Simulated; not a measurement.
# Hg5V4, ωPBEh: a self-consistent calculation at fixed positions

Program: an electronic-structure code (development build), plane waves with its own PAW datasets. The cell is a known structure type with other elements put in, at an estimated volume. It was generated, and needn't be a real material.

## Input

Lengths are in Å, energies in eV and positions fractional. Keys for the starting density, mixing and convergence are left out.

```yaml
crystal:
  lattice:
    - [0.0, 0.0, 3.616891]
    - [4.997906, -4.997906, 1.808446]
    - [4.997906, 4.997906, -1.808446]
  atoms:
    - { symbol: Hg, position: [0.328, 0.0, 0.656] }
    - { symbol: Hg, position: [0.328, 0.344, 0.0] }
    - { symbol: Hg, position: [0.672, 0.0, 0.344] }
    - { symbol: Hg, position: [0.672, 0.656, 0.0] }
    - { symbol: V, position: [0.0, 0.348, 0.348] }
    - { symbol: V, position: [0.348, 0.652, 0.348] }
    - { symbol: V, position: [0.0, 0.652, 0.652] }
    - { symbol: V, position: [0.652, 0.348, 0.652] }
    - { symbol: Hg, position: [0.0, 0.0, 0.0] }
kpoints:
  mp_grid: { grid: [3, 2, 2], shift: [0, 0, 0] }
magnetization:
  spin_polarized: false
scf:
  occupations: { method: gaussian, width: 0.1897 }
hamiltonian:
  pseudopotentials: { kind: paw }
  xc: wpbeh
basis:
  ecutwfc: 420
```

## Result

The hybrid ran on the mesh above. Its free energy and density were then corrected to a 5×3×3 mesh, by adding the change that a PBE run showed between the two meshes.

- Free energy: -80667.6726 eV per cell, -8963.0747 eV per atom (its zero depends on the PAW datasets)
- Valence electrons: 152
- k-points at the start of the run: 6
- Spin: not polarised

Electrons near each atom are the smooth valence density's integral over a sphere (radii in Å: Hg 1.40, V 1.40). The spheres may overlap, only waves up to 11 Å⁻¹ are summed, and the values aren't ionic charges.

| Atom | Electrons |
|---|---|
| Hg 1 | 18.63 |
| Hg 2 | 18.63 |
| Hg 3 | 18.63 |
| Hg 4 | 18.63 |
| V 5 | 11.79 |
| V 6 | 11.78 |
| V 7 | 11.79 |
| V 8 | 11.78 |
| Hg 9 | 18.58 |

Long-wave Fourier components of the smooth valence density, as its integral over the cell times exp(-iG·r), in electrons:

| h k l | d, Å | Re | Im |
|---|---|---|---|
| 0 0 1 | 7.068 | 6.92 | 0.00 |
| 0 1 0 | 7.068 | 6.92 | 0.00 |
| 0 1 -1 | 4.998 | -5.88 | 0.00 |
| 0 1 1 | 4.998 | -5.86 | 0.00 |
| 0 0 2 | 3.534 | 19.6 | 0.00 |
| 0 2 0 | 3.534 | 19.6 | 0.00 |
| 1 0 0 | 3.401 | -4.65 | 0.00 |
| 1 0 -1 | 3.401 | -4.67 | 0.00 |
| 1 1 -1 | 3.401 | -4.66 | 0.00 |
| 1 1 0 | 3.401 | -4.67 | 0.00 |
| 0 1 -2 | 3.161 | -4.95 | 0.00 |
| 0 1 2 | 3.161 | -4.89 | 0.00 |
| 0 2 -1 | 3.161 | -4.95 | 0.00 |
| 0 2 1 | 3.161 | -4.89 | 0.00 |

This state isn't known to be the ground state.
